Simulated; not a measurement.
# Mg2Cr4O8, PBE: a self-consistent calculation at fixed positions

Program: an electronic-structure code (development build), plane waves with its own PAW datasets. The cell is a slab in vacuum. It was generated, and needn't be a real material.

## Input

Lengths are in Å, energies in eV and positions fractional. Keys for the starting density, mixing and convergence are left out.

```yaml
crystal:
  lattice:
    - [6.012343, 0.0, 0.0]
    - [-0.038444, -6.016216, 0.0]
    - [0.0, 0.0, 15.24198]
  atoms:
    - { symbol: Mg, position: [0.177999, 0.93676, 0.110978] }
    - { symbol: Mg, position: [0.185725, 0.433504, 0.251892] }
    - { symbol: Cr, position: [0.445462, 0.427054, 0.040251] }
    - { symbol: Cr, position: [0.68695, 0.186358, 0.180524] }
    - { symbol: Cr, position: [0.934382, 0.420646, 0.038928] }
    - { symbol: Cr, position: [0.678298, 0.67072, 0.183026] }
    - { symbol: O, position: [0.452354, 0.927129, 0.182625] }
    - { symbol: O, position: [0.674072, 0.657286, 0.043098] }
    - { symbol: O, position: [0.906598, 0.937186, 0.184795] }
    - { symbol: O, position: [0.684163, 0.215288, 0.041711] }
    - { symbol: O, position: [0.177637, 0.200373, 0.03267] }
    - { symbol: O, position: [0.904708, 0.433053, 0.170696] }
    - { symbol: O, position: [0.195821, 0.660008, 0.032961] }
    - { symbol: O, position: [0.458154, 0.428659, 0.175711] }
kpoints:
  mp_grid: { grid: [3, 3, 1], shift: [0.0, 0.0, 0.0] }
magnetization:
  spin_polarized: false
scf:
  occupations: { method: fermi_dirac }
  lower_state_search: "off"
hamiltonian:
  pseudopotentials: { kind: paw }
  xc: pbe
basis:
  ecutwfc: 420
```

## Result

- Free energy: -21895.1848 eV per cell, -1563.9418 eV per atom (its zero depends on the PAW datasets)
- Energy extrapolated to zero smearing: -21894.7482 eV per cell
- Valence electrons: 124
- k-points at the start of the run: 5
- Spin: not polarised

Electrons near each atom are the smooth valence density's integral over a sphere (radii in Å: Mg 1.40, Cr 1.40, O 0.95). The spheres may overlap, only waves up to 11 Å⁻¹ are summed, and the values aren't ionic charges.

| Atom | Electrons |
|---|---|
| Mg 1 | 9.60 |
| Mg 2 | 8.93 |
| Cr 3 | 13.68 |
| Cr 4 | 13.57 |
| Cr 5 | 13.58 |
| Cr 6 | 13.54 |
| O 7 | 5.59 |
| O 8 | 5.54 |
| O 9 | 5.61 |
| O 10 | 5.60 |
| O 11 | 5.60 |
| O 12 | 5.70 |
| O 13 | 5.56 |
| O 14 | 5.70 |

Long-wave Fourier components of the smooth valence density, as its integral over the cell times exp(-iG·r), in electrons:

| h k l | d, Å | Re | Im |
|---|---|---|---|
| 0 0 1 | 15.242 | 78.9 | -74.6 |
| 0 0 2 | 7.621 | 4.53 | -69.3 |
| 0 1 0 | 6.016 | -25.5 | -13.2 |
| 1 0 0 | 6.012 | -5.11 | 10.2 |
| 0 1 1 | 5.596 | -23.0 | -0.65 |
| 0 1 -1 | 5.596 | -13.7 | -19.4 |
| 1 0 1 | 5.593 | 8.16 | 10.1 |
| 1 0 -1 | 5.593 | -13.1 | -0.16 |
| 0 0 3 | 5.081 | -14.0 | -17.7 |
| 0 1 2 | 4.722 | -15.3 | -1.85 |
| 0 1 -2 | 4.722 | -8.49 | -11.9 |
| 1 0 2 | 4.720 | 16.6 | -3.71 |
| 1 0 -2 | 4.720 | -8.00 | -15.0 |
| 1 -1 0 | 4.266 | 0.60 | -0.57 |

This state isn't known to be the ground state.
